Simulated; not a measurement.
# La4Mg2InGe4, a composed functional: a self-consistent calculation at fixed positions

Program: an electronic-structure code (development build), plane waves with its own PAW datasets. The cell is a known structure type with other elements put in, at an estimated volume, with no exact symmetry. It was generated, and needn't be a real material.

## Input

Lengths are in Å, energies in eV and positions fractional. Keys for the starting density, mixing and convergence are left out.

```yaml
crystal:
  lattice:
    - [0.03024109, 4.36537832, 0.0439144]
    - [7.67168188, -2.12712167, -0.18709111]
    - [2.25334561, -0.05486267, -6.74579104]
  atoms:
    - { symbol: La, position: [0.339947, 0.694753, 0.947707] }
    - { symbol: La, position: [0.652544, 0.30893, 0.057199] }
    - { symbol: La, position: [0.594384, 0.176687, 0.621144] }
    - { symbol: La, position: [0.409023, 0.833504, 0.371438] }
    - { symbol: Mg, position: [0.21325, 0.433874, 0.375682] }
    - { symbol: Mg, position: [0.781468, 0.560811, 0.628533] }
    - { symbol: In, position: [0.994423, 0.999425, 0.002404] }
    - { symbol: Ge, position: [0.066877, 0.129628, 0.338582] }
    - { symbol: Ge, position: [0.926949, 0.869626, 0.653797] }
    - { symbol: Ge, position: [0.219088, 0.425076, 0.714662] }
    - { symbol: Ge, position: [0.801353, 0.578763, 0.280637] }
kpoints:
  mp_grid: { grid: [4, 3, 3], shift: [0.0, 0.0, 0.5] }
magnetization:
  spin_polarized: false
scf:
  occupations: { method: fermi_dirac }
  lower_state_search: "off"
hamiltonian:
  pseudopotentials: { kind: paw }
  xc: { exchange: r2scan, correlation: pbe }
basis:
  ecutwfc: 500
```

## Result

- Free energy: -51734.4556 eV per cell, -4703.1323 eV per atom (its zero depends on the PAW datasets)
- Energy extrapolated to zero smearing: -51734.3692 eV per cell
- Valence electrons: 133
- k-points at the start of the run: 19
- Spin: not polarised

Electrons near each atom are the smooth valence density's integral over a sphere (radii in Å: La 1.40, Mg 1.40, In 1.40, Ge 1.40). The spheres may overlap, only waves up to 11 Å⁻¹ are summed, and the values aren't ionic charges.

| Atom | Electrons |
|---|---|
| La 1 | 8.37 |
| La 2 | 8.38 |
| La 3 | 8.41 |
| La 4 | 8.41 |
| Mg 5 | 9.66 |
| Mg 6 | 9.66 |
| In 7 | 11.55 |
| Ge 8 | 13.37 |
| Ge 9 | 13.32 |
| Ge 10 | 13.43 |
| Ge 11 | 13.43 |

Long-wave Fourier components of the smooth valence density, as its integral over the cell times exp(-iG·r), in electrons:

| h k l | d, Å | Re | Im |
|---|---|---|---|
| 0 1 0 | 7.237 | -8.43 | -0.12 |
| 0 0 1 | 6.695 | -16.7 | -0.96 |
| 0 1 1 | 6.033 | 3.02 | -0.47 |
| 0 1 -1 | 4.251 | 11.6 | 1.35 |
| 1 0 0 | 4.202 | 22.1 | 0.37 |
| 1 -1 0 | 4.155 | 20.5 | -0.11 |
| 0 2 1 | 3.757 | -23.0 | -0.61 |
| 1 -1 -1 | 3.731 | -1.81 | -1.15 |
| 1 0 1 | 3.691 | -3.68 | -1.62 |
| 0 2 0 | 3.619 | 16.6 | 0.70 |
| 0 1 2 | 3.525 | 18.8 | 0.64 |
| 1 0 -1 | 3.441 | -5.52 | 1.72 |
| 1 -1 1 | 3.359 | -6.91 | 0.90 |
| 0 0 2 | 3.347 | -12.0 | -1.43 |

This state isn't known to be the ground state.
